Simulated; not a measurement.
# Br6Sr12N6, PBE: a self-consistent calculation at fixed positions

Program: an electronic-structure code (development build), plane waves with its own PAW datasets. The cell is a slab in vacuum. It was generated, and needn't be a real material.

## Input

Lengths are in Å, energies in eV and positions fractional. Keys for the starting density, mixing and convergence are left out.

```yaml
crystal:
  lattice:
    - [7.653878, 0.0, 0.0]
    - [0.06597, 3.844885, 0.0]
    - [0.0, 0.0, 34.7707964]
  atoms:
    - { symbol: Br, position: [0.905822, 0.628076, 0.29328662] }
    - { symbol: Br, position: [0.779587, 0.146306, 0.38286258] }
    - { symbol: Br, position: [0.654215, 0.631196, 0.47541163] }
    - { symbol: Br, position: [0.508128, 0.173303, 0.56791831] }
    - { symbol: Br, position: [0.392217, 0.678764, 0.66535137] }
    - { symbol: Br, position: [0.241979, 0.200547, 0.75554198] }
    - { symbol: Sr, position: [0.644936, 0.138455, 0.24445802] }
    - { symbol: Sr, position: [0.516293, 0.63665, 0.33265528] }
    - { symbol: Sr, position: [0.379874, 0.150362, 0.42696583] }
    - { symbol: Sr, position: [0.258504, 0.656795, 0.51840883] }
    - { symbol: Sr, position: [0.125162, 0.160166, 0.61338795] }
    - { symbol: Sr, position: [0.99809, 0.71076, 0.70507126] }
    - { symbol: Sr, position: [0.286889, 0.631384, 0.2496455] }
    - { symbol: Sr, position: [0.150895, 0.098844, 0.34570756] }
    - { symbol: Sr, position: [0.025052, 0.639072, 0.43859551] }
    - { symbol: Sr, position: [0.898449, 0.143839, 0.52962258] }
    - { symbol: Sr, position: [0.776546, 0.682789, 0.62030228] }
    - { symbol: Sr, position: [0.627159, 0.19661, 0.71320409] }
    - { symbol: "N", position: [0.415459, 0.101836, 0.29338367] }
    - { symbol: "N", position: [0.256571, 0.634328, 0.38474964] }
    - { symbol: "N", position: [0.149459, 0.162166, 0.47689586] }
    - { symbol: "N", position: [0.014877, 0.699717, 0.57129884] }
    - { symbol: "N", position: [0.885106, 0.185532, 0.66468898] }
    - { symbol: "N", position: [0.757915, 0.720102, 0.75523389] }
kpoints:
  mp_grid: { grid: [3, 5, 1], shift: [0.0, 0.0, 0.0] }
magnetization:
  spin_polarized: false
scf:
  occupations: { method: gaussian, width: 0.0775 }
  lower_state_search: "off"
hamiltonian:
  pseudopotentials: { kind: paw }
  xc: pbe
efield:
  axis: 3
  dipole_correction: true
basis:
  ecutwfc: 420
```

## Result

- Free energy: -61555.7726 eV per cell, -2564.8239 eV per atom (its zero depends on the PAW datasets)
- Energy extrapolated to zero smearing: -61555.7259 eV per cell
- Valence electrons: 192
- k-points at the start of the run: 8
- Spin: not polarised

Electrons near each atom are the smooth valence density's integral over a sphere (radii in Å: Br 1.40, Sr 1.40, N 1.02). The spheres may overlap, only waves up to 11 Å⁻¹ are summed, and the values aren't ionic charges.

| Atom | Electrons |
|---|---|
| Br 1 | 6.13 |
| Br 2 | 6.14 |
| Br 3 | 6.14 |
| Br 4 | 6.13 |
| Br 5 | 6.14 |
| Br 6 | 6.03 |
| Sr 7 | 8.12 |
| Sr 8 | 8.19 |
| Sr 9 | 8.18 |
| Sr 10 | 8.16 |
| Sr 11 | 8.17 |
| Sr 12 | 8.15 |
| Sr 13 | 8.09 |
| Sr 14 | 8.20 |
| Sr 15 | 8.20 |
| Sr 16 | 8.18 |
| Sr 17 | 8.17 |
| Sr 18 | 8.10 |
| N 19 | 4.74 |
| N 20 | 4.74 |
| N 21 | 4.76 |
| N 22 | 4.75 |
| N 23 | 4.73 |
| N 24 | 4.36 |

Long-wave Fourier components of the smooth valence density, as its integral over the cell times exp(-iG·r), in electrons:

| h k l | d, Å | Re | Im |
|---|---|---|---|
| 0 0 1 | 34.771 | -108 | -3.26 |
| 0 0 2 | 17.385 | -18.7 | -0.47 |
| 0 0 3 | 11.590 | 31.1 | 2.04 |
| 0 0 4 | 8.693 | 17.4 | 2.14 |
| 1 0 0 | 7.653 | 7.39 | -8.81 |
| 1 0 1 | 7.474 | -26.2 | 25.6 |
| 1 0 -1 | 7.474 | 0.97 | -7.59 |
| 1 0 2 | 7.004 | 28.9 | -18.5 |
| 1 0 -2 | 7.004 | 0.58 | 1.54 |
| 0 0 5 | 6.954 | -14.8 | -2.10 |
| 1 0 3 | 6.386 | -6.50 | 2.10 |
| 1 0 -3 | 6.386 | 1.09 | 7.80 |
| 0 0 6 | 5.795 | -13.5 | -2.60 |
| 1 0 4 | 5.744 | -10.2 | 2.63 |

This state isn't known to be the ground state.
